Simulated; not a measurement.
# Os2Si2La, r2SCAN0: a self-consistent calculation at fixed positions

Program: an electronic-structure code (development build), plane waves with its own PAW datasets. The cell is strained, with displaced atoms. It was generated, and needn't be a real material.

## Input

Lengths are in Å, energies in eV and positions fractional. Keys for the starting density, mixing and convergence are left out.

```yaml
crystal:
  lattice:
    - [0.037074, 4.132311, 0.062945]
    - [4.060143, 0.037074, 0.021811]
    - [2.022482, 2.009292, -4.842666]
  atoms:
    - { symbol: Os, position: [0.805407, 0.234896, 0.518413] }
    - { symbol: Os, position: [0.259182, 0.776084, 0.487352] }
    - { symbol: Si, position: [0.388831, 0.390726, 0.213022] }
    - { symbol: Si, position: [0.626237, 0.624188, 0.749486] }
    - { symbol: La, position: [0.988393, 0.030071, 0.999947] }
kpoints:
  mp_grid: { grid: [3, 3, 2], shift: [0, 0, 0] }
magnetization:
  spin_polarized: false
scf:
  occupations: { method: cold, width: 0.0526 }
hamiltonian:
  pseudopotentials: { kind: paw }
  xc: r2scan0
basis:
  ecutwfc: 500
```

## Result

The hybrid ran on the mesh above. Its free energy and density were then corrected to a 5×5×4 mesh, by adding the change that an r2SCAN run showed between the two meshes.

- Free energy: -30332.0902 eV per cell, -6066.4180 eV per atom (its zero depends on the PAW datasets)
- Valence electrons: 51
- k-points at the start of the run: 10
- Spin: not polarised

Electrons near each atom are the smooth valence density's integral over a sphere (radii in Å: Os 1.40, Si 1.40, La 1.40). The spheres may overlap, only waves up to 11 Å⁻¹ are summed, and the values aren't ionic charges.

| Atom | Electrons |
|---|---|
| Os 1 | 15.28 |
| Os 2 | 15.23 |
| Si 3 | 4.11 |
| Si 4 | 4.34 |
| La 5 | 8.35 |

Long-wave Fourier components of the smooth valence density, as its integral over the cell times exp(-iG·r), in electrons:

| h k l | d, Å | Re | Im |
|---|---|---|---|
| 0 0 1 | 4.883 | -17.8 | 0.55 |
| 1 0 0 | 3.846 | 6.15 | -0.10 |
| 1 0 1 | 3.763 | -2.40 | 1.41 |
| 0 1 0 | 3.762 | 5.70 | -1.03 |
| 0 1 1 | 3.735 | 2.10 | -1.21 |
| 1 1 1 | 2.921 | -11.3 | 4.14 |
| 1 -1 0 | 2.870 | -11.1 | 3.80 |
| 1 0 -1 | 2.595 | 3.02 | 0.22 |
| 0 1 -1 | 2.553 | 0.10 | -0.58 |
| 1 1 0 | 2.540 | 17.4 | -3.88 |
| 0 1 2 | 2.527 | 2.43 | -0.36 |
| 1 0 2 | 2.520 | 8.23 | -0.86 |
| 1 -1 -1 | 2.489 | 16.8 | -1.49 |
| 1 1 2 | 2.476 | 16.4 | -4.11 |

This state isn't known to be the ground state.
